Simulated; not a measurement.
# O3VCu, r2SCAN +U: a self-consistent calculation at fixed positions

Program: an electronic-structure code (development build), plane waves with its own PAW datasets. The cell matches entry 1526340 of the Crystallography Open Database, at 0.996 times its volume per atom.

## Input

Lengths are in Å, energies in eV and positions fractional. Keys for the starting density, mixing and convergence are left out.

```yaml
crystal:
  lattice:
    - [4.95804309, 0.0, 0.0]
    - [2.3710044, 4.84625093, 0.0]
    - [-2.40308197, 1.14517553, 4.12445549]
  atoms:
    - { symbol: O, position: [0.3546, 0.2248, 0.9717] }
    - { symbol: V, position: [0.2087, 0.9368, 0.852] }
    - { symbol: O, position: [0.0112, 0.7636, 0.5628] }
    - { symbol: O, position: [0.2734, 0.7679, 0.2073] }
    - { symbol: Cu, position: [0.2214, 0.429, 0.3612] }
kpoints:
  mp_grid: { grid: [5, 4, 5], shift: [0.0, 0.5, 0.0] }
magnetization:
  spin_polarized: true
scf:
  occupations: { method: fermi_dirac, width: 0.076 }
hamiltonian:
  pseudopotentials: { kind: paw }
  xc: r2scan
  hubbard:
    projectors: all-electron-ortho-atomic
    sites: [{ species: Cu, l: d, u_eff: 4.42 }]
basis:
  ecutwfc: 500
```

## Result

- Free energy: -11248.6922 eV per cell, -2249.7384 eV per atom (its zero depends on the PAW datasets)
- Energy extrapolated to zero smearing: -11248.6882 eV per cell
- Valence electrons: 50
- k-points at the start of the run: 50
- Spin: collinear, with every site's spin moment under 0.01 μB

Electrons near each atom are the smooth valence density's integral over a sphere (radii in Å: O 0.95, V 1.40, Cu 1.40). The spheres may overlap, only waves up to 11 Å⁻¹ are summed, and the values aren't ionic charges.

| Atom | Electrons |
|---|---|
| O 1 | 5.45 |
| V 2 | 12.71 |
| O 3 | 5.55 |
| O 4 | 5.55 |
| Cu 5 | 18.02 |

Eigenvalues of the Hubbard occupation matrices (spin up; spin down):

- Cu 5 3d: 0.96 0.98 0.99 0.99 0.99; 0.96 0.98 0.99 0.99 0.99

Long-wave Fourier components of the smooth valence density, as the integral over the cell of the density times exp(-iG·r), in electrons:

| h k l | d, Å | Re | Im |
|---|---|---|---|
| 0 1 0 | 4.670 | -3.74 | 2.16 |
| 0 0 1 | 4.125 | -2.92 | -6.85 |
| 1 0 -1 | 4.085 | 0.26 | -2.52 |
| 1 1 0 | 4.084 | -2.42 | 12.0 |
| 1 0 0 | 3.742 | 6.46 | -33.9 |
| 1 1 -1 | 3.622 | -6.35 | -21.2 |
| 0 1 1 | 3.607 | 10.3 | 15.4 |
| 0 1 -1 | 2.748 | 16.8 | -16.2 |
| 1 -1 -1 | 2.718 | -20.2 | -13.3 |
| 1 2 0 | 2.671 | 17.4 | -1.51 |
| 1 1 1 | 2.490 | 14.7 | -6.75 |
| 2 1 -1 | 2.478 | -13.3 | -4.31 |
| 1 0 -2 | 2.454 | -18.2 | 3.51 |
| 1 -1 0 | 2.393 | 1.35 | -0.70 |

This state isn't known to be the ground state.
